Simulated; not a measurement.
# Si2C4Ti6, a composed functional: a self-consistent calculation at fixed positions

Program: an electronic-structure code (development build), plane waves with its own PAW datasets. The cell is a slab in vacuum. It was generated, and needn't be a real material.

## Input

Lengths are in Å, energies in eV and positions fractional. Keys for the starting density, mixing and convergence are left out.

```yaml
crystal:
  lattice:
    - [3.083701, 0.0, 0.0]
    - [1.468393, -2.688547, 0.0]
    - [0.0, 0.0, 33.20966497]
  atoms:
    - { symbol: Si, position: [0.002009, 0.07634, 0.65381091] }
    - { symbol: Si, position: [0.032456, 0.006049, 0.38611066] }
    - { symbol: C, position: [0.31827, 0.323411, 0.29253596] }
    - { symbol: C, position: [0.64276, 0.703766, 0.55796481] }
    - { symbol: C, position: [0.343748, 0.359091, 0.48324718] }
    - { symbol: C, position: [0.661924, 0.761864, 0.74405041] }
    - { symbol: Ti, position: [0.356928, 0.409404, 0.59318246] }
    - { symbol: Ti, position: [0.672841, 0.663959, 0.32250386] }
    - { symbol: Ti, position: [0.364829, 0.403962, 0.71704128] }
    - { symbol: Ti, position: [0.694891, 0.677411, 0.4506337] }
    - { symbol: Ti, position: [0.958684, 0.092141, 0.52067676] }
    - { symbol: Ti, position: [0.998176, 0.000953, 0.25594959] }
kpoints:
  mp_grid: { grid: [7, 7, 1], shift: [0.5, 0.5, 0.0] }
magnetization:
  spin_polarized: false
scf:
  occupations: { method: fermi_dirac, width: 0.0233 }
  lower_state_search: "off"
hamiltonian:
  pseudopotentials: { kind: paw }
  xc: { exchange: r2scan, correlation: pbesol }
efield:
  axis: 3
  dipole_correction: true
  amplitude: -0.276
basis:
  ecutwfc: 500
```

## Result

- Free energy: -17345.3593 eV per cell, -1445.4466 eV per atom (its zero depends on the PAW datasets)
- Energy extrapolated to zero smearing: -17345.3500 eV per cell
- Valence electrons: 96
- k-points at the start of the run: 25
- Spin: not polarised

Electrons near each atom are the smooth valence density's integral over a sphere (radii in Å: Si 1.40, C 1.06, Ti 1.40). The spheres may overlap, only waves up to 11 Å⁻¹ are summed, and the values aren't ionic charges.

| Atom | Electrons |
|---|---|
| Si 1 | 3.31 |
| Si 2 | 3.26 |
| C 3 | 4.13 |
| C 4 | 4.05 |
| C 5 | 4.08 |
| C 6 | 3.75 |
| Ti 7 | 11.33 |
| Ti 8 | 11.48 |
| Ti 9 | 11.51 |
| Ti 10 | 11.31 |
| Ti 11 | 11.53 |
| Ti 12 | 11.06 |

Long-wave Fourier components of the smooth valence density, as its integral over the cell times exp(-iG·r), in electrons:

| h k l | d, Å | Re | Im |
|---|---|---|---|
| 0 0 1 | 33.210 | -55.4 | -4.64 |
| 0 0 2 | 16.605 | -5.53 | -1.40 |
| 0 0 3 | 11.070 | 7.09 | 9.69 |
| 0 0 4 | 8.302 | 24.8 | -9.06 |
| 0 0 5 | 6.642 | -21.5 | 2.66 |
| 0 0 6 | 5.535 | -10.1 | 3.79 |
| 0 0 7 | 4.744 | 18.2 | -10.8 |
| 0 0 8 | 4.151 | -0.62 | 14.0 |
| 0 0 9 | 3.690 | -6.15 | -4.87 |
| 0 0 10 | 3.321 | -2.38 | -10.4 |
| 0 0 11 | 3.019 | 3.04 | 13.2 |
| 0 0 12 | 2.768 | 4.33 | -2.43 |
| 1 0 0 | 2.706 | -4.01 | 3.27 |
| 1 0 1 | 2.697 | 13.2 | -13.4 |

This state isn't known to be the ground state.
